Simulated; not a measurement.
# Nb6Rh2, a composed functional: a self-consistent calculation at fixed positions

Program: an electronic-structure code (development build), plane waves with its own PAW datasets. The cell matches entry 1538197 of the Crystallography Open Database, at 0.971 times its volume per atom.

## Input

Lengths are in Å, energies in eV and positions fractional. Keys for the starting density, mixing and convergence are left out.

```yaml
crystal:
  lattice:
    - [5.06474948, 0.0, 0.0]
    - [0.0, 5.06474948, 0.0]
    - [0.0, 0.0, 5.06474948]
  atoms:
    - { symbol: Nb, position: [0.25, 0.0, 0.5] }
    - { symbol: Nb, position: [0.5, 0.75, 0.0] }
    - { symbol: Nb, position: [0.75, 0.0, 0.5] }
    - { symbol: Nb, position: [0.5, 0.25, 0.0] }
    - { symbol: Nb, position: [0.0, 0.5, 0.75] }
    - { symbol: Nb, position: [0.0, 0.5, 0.25] }
    - { symbol: Rh, position: [0.0, 0.0, 0.0] }
    - { symbol: Rh, position: [0.5, 0.5, 0.5] }
kpoints:
  mp_grid: { grid: [4, 4, 4], shift: [0.0, 0.0, 0.0] }
magnetization:
  spin_polarized: false
scf:
  occupations: { method: tetrahedron }
  lower_state_search: "off"
hamiltonian:
  pseudopotentials: { kind: paw }
  xc:
    exchange: { pbe: { weight: 1.0, kappa: 1.197, mu: 0.1633 } }
    correlation: pbe
basis:
  ecutwfc: 420
```

## Result

- Free energy: -39836.8226 eV per cell, -4979.6028 eV per atom (its zero depends on the PAW datasets)
- Valence electrons: 112
- k-points at the start of the run: 10
- Spin: not polarised

Electrons near each atom are the smooth valence density's integral over a sphere (radii in Å: Nb 1.40, Rh 1.40). The spheres may overlap, only waves up to 11 Å⁻¹ are summed, and the values aren't ionic charges.

| Atom | Electrons |
|---|---|
| Nb 1 | 11.61 |
| Nb 2 | 11.61 |
| Nb 3 | 11.61 |
| Nb 4 | 11.61 |
| Nb 5 | 11.61 |
| Nb 6 | 11.61 |
| Rh 7 | 16.49 |
| Rh 8 | 16.49 |

Long-wave Fourier components of the smooth valence density, as its integral over the cell times exp(-iG·r), in electrons:

| h k l | d, Å | Re | Im |
|---|---|---|---|
| 0 1 1 | 3.581 | 8.11 | 0.00 |
| 0 1 -1 | 3.581 | 8.11 | 0.00 |
| 1 0 1 | 3.581 | 8.11 | 0.00 |
| 1 0 -1 | 3.581 | 8.11 | 0.00 |
| 1 1 0 | 3.581 | 8.11 | 0.00 |
| 1 -1 0 | 3.581 | 8.11 | 0.00 |
| 0 0 2 | 2.532 | 29.3 | 0.00 |
| 0 2 0 | 2.532 | 29.3 | 0.00 |
| 2 0 0 | 2.532 | 29.3 | 0.00 |
| 0 1 2 | 2.265 | 18.4 | 0.00 |
| 0 1 -2 | 2.265 | 18.4 | 0.00 |
| 0 2 1 | 2.265 | -18.4 | 0.00 |
| 0 2 -1 | 2.265 | -18.4 | 0.00 |
| 1 0 2 | 2.265 | -18.4 | 0.00 |

This state isn't known to be the ground state.
